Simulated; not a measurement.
# Mg3Sn3Cu3Rb2Na2S2, PBE: a self-consistent calculation at fixed positions

Program: an electronic-structure code (development build), plane waves with its own PAW datasets. The cell is a stack of two films. It was generated, and needn't be a real material.

## Input

Lengths are in Å, energies in eV and positions fractional. Keys for the starting density, mixing and convergence are left out.

```yaml
crystal:
  lattice:
    - [4.652303, -0.006868, -0.015413]
    - [-0.010406, 7.146609, 0.102779]
    - [-0.040618, 0.178774, 12.306309]
  atoms:
    - { symbol: Mg, position: [0.685975, 0.702431, 0.075238] }
    - { symbol: Mg, position: [0.190656, 0.224327, 0.230073] }
    - { symbol: Mg, position: [0.693134, 0.706978, 0.398722] }
    - { symbol: Sn, position: [0.223359, 0.457212, 0.081094] }
    - { symbol: Sn, position: [0.700048, 0.963462, 0.243092] }
    - { symbol: Sn, position: [0.225292, 0.446815, 0.407407] }
    - { symbol: Cu, position: [0.720229, 0.212282, 0.077016] }
    - { symbol: Cu, position: [0.198672, 0.720912, 0.233548] }
    - { symbol: Cu, position: [0.714015, 0.218256, 0.412872] }
    - { symbol: Rb, position: [0.203165, 0.250532, 0.852375] }
    - { symbol: Rb, position: [0.718215, 0.951614, 0.646527] }
    - { symbol: Na, position: [0.205824, 0.565616, 0.626422] }
    - { symbol: Na, position: [0.726818, 0.601706, 0.861782] }
    - { symbol: S, position: [0.189116, 0.797123, 0.848829] }
    - { symbol: S, position: [0.679056, 0.386978, 0.644217] }
kpoints:
  mp_grid: { grid: [4, 3, 2], shift: [0.5, 0.5, 0.0] }
magnetization:
  spin_polarized: false
scf:
  occupations: { method: fermi_dirac }
  lower_state_search: "off"
hamiltonian:
  pseudopotentials: { kind: paw }
  xc: pbe
basis:
  ecutwfc: 420
```

## Result

- Free energy: -55031.9929 eV per cell, -3668.7995 eV per atom (its zero depends on the PAW datasets)
- Energy extrapolated to zero smearing: -55031.9318 eV per cell
- Valence electrons: 177
- k-points at the start of the run: 12
- Spin: not polarised

Electrons near each atom are the smooth valence density's integral over a sphere (radii in Å: Mg 1.40, Sn 1.40, Cu 1.40, Rb 1.40, Na 1.40, S 1.32). The spheres may overlap, only waves up to 11 Å⁻¹ are summed, and the values aren't ionic charges.

| Atom | Electrons |
|---|---|
| Mg 1 | 8.82 |
| Mg 2 | 9.06 |
| Mg 3 | 8.90 |
| Sn 4 | 12.38 |
| Sn 5 | 12.36 |
| Sn 6 | 12.24 |
| Cu 7 | 18.22 |
| Cu 8 | 18.30 |
| Cu 9 | 18.17 |
| Rb 10 | 7.49 |
| Rb 11 | 7.47 |
| Na 12 | 8.39 |
| Na 13 | 8.36 |
| S 14 | 5.20 |
| S 15 | 5.22 |

Long-wave Fourier components of the smooth valence density, as its integral over the cell times exp(-iG·r), in electrons:

| h k l | d, Å | Re | Im |
|---|---|---|---|
| 0 0 1 | 12.302 | 4.95 | -48.5 |
| 0 1 0 | 7.144 | -20.6 | -8.92 |
| 0 1 1 | 6.257 | -3.67 | -4.09 |
| 0 0 2 | 6.151 | -9.39 | -3.86 |
| 0 1 -1 | 6.102 | 4.04 | 7.78 |
| 0 1 2 | 4.729 | -15.4 | -25.6 |
| 1 0 0 | 4.652 | -3.21 | 13.6 |
| 0 1 -2 | 4.596 | -18.3 | -22.2 |
| 1 0 -1 | 4.361 | 2.95 | -3.99 |
| 1 0 1 | 4.342 | 2.13 | -2.41 |
| 0 0 3 | 4.101 | -1.21 | -19.4 |
| 1 -1 0 | 3.904 | -20.6 | 32.0 |
| 1 1 0 | 3.894 | 7.47 | 36.3 |
| 1 -1 -1 | 3.744 | -12.1 | -23.6 |

This state isn't known to be the ground state.
